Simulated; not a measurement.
# Cd3Nb, PBE: a self-consistent calculation at fixed positions

Program: an electronic-structure code (development build), plane waves with its own PAW datasets. The cell matches entry 2310296 of the Crystallography Open Database, at 0.997 times its volume per atom.

## Input

Lengths are in Å, energies in eV and positions fractional. Keys for the starting density, mixing and convergence are left out.

```yaml
crystal:
  lattice:
    - [4.211179, 0.0, 0.0]
    - [0.0, 4.211179, 0.0]
    - [0.0, 0.0, 4.211179]
  atoms:
    - { symbol: Cd, position: [0.0, 0.5, 0.5] }
    - { symbol: Cd, position: [0.5, 0.0, 0.5] }
    - { symbol: Cd, position: [0.5, 0.5, 0.0] }
    - { symbol: Nb, position: [0.0, 0.0, 0.0] }
kpoints:
  mp_grid: { grid: [4, 4, 4], shift: [0.0, 0.0, 0.0] }
magnetization:
  spin_polarized: false
scf:
  occupations: { method: fermi_dirac, width: 0.0239 }
  lower_state_search: "off"
hamiltonian:
  pseudopotentials: { kind: paw }
  xc: pbe
basis:
  ecutwfc: 420
```

## Result

- Free energy: -29314.9833 eV per cell, -7328.7458 eV per atom (its zero depends on the PAW datasets)
- Energy extrapolated to zero smearing: -29314.9812 eV per cell
- Valence electrons: 73
- k-points at the start of the run: 10
- Spin: not polarised

Electrons near each atom are the smooth valence density's integral over a sphere (radii in Å: Cd 1.40, Nb 1.40). The spheres may overlap, only waves up to 11 Å⁻¹ are summed, and the values aren't ionic charges.

| Atom | Electrons |
|---|---|
| Cd 1 | 18.96 |
| Cd 2 | 18.96 |
| Cd 3 | 18.96 |
| Nb 4 | 11.19 |

Long-wave Fourier components of the smooth valence density, as its integral over the cell times exp(-iG·r), in electrons:

| h k l | d, Å | Re | Im |
|---|---|---|---|
| 0 0 1 | 4.211 | -6.94 | 0.00 |
| 0 1 0 | 4.211 | -6.94 | 0.00 |
| 1 0 0 | 4.211 | -6.94 | 0.00 |
| 0 1 1 | 2.978 | -6.77 | 0.00 |
| 0 1 -1 | 2.978 | -6.77 | 0.00 |
| 1 0 1 | 2.978 | -6.77 | 0.00 |
| 1 0 -1 | 2.978 | -6.77 | 0.00 |
| 1 1 0 | 2.978 | -6.77 | 0.00 |
| 1 -1 0 | 2.978 | -6.77 | 0.00 |
| 1 1 1 | 2.431 | 39.2 | 0.00 |
| 1 1 -1 | 2.431 | 39.2 | 0.00 |
| 1 -1 1 | 2.431 | 39.2 | 0.00 |
| 1 -1 -1 | 2.431 | 39.2 | 0.00 |
| 0 0 2 | 2.106 | 33.4 | 0.00 |

This state isn't known to be the ground state.
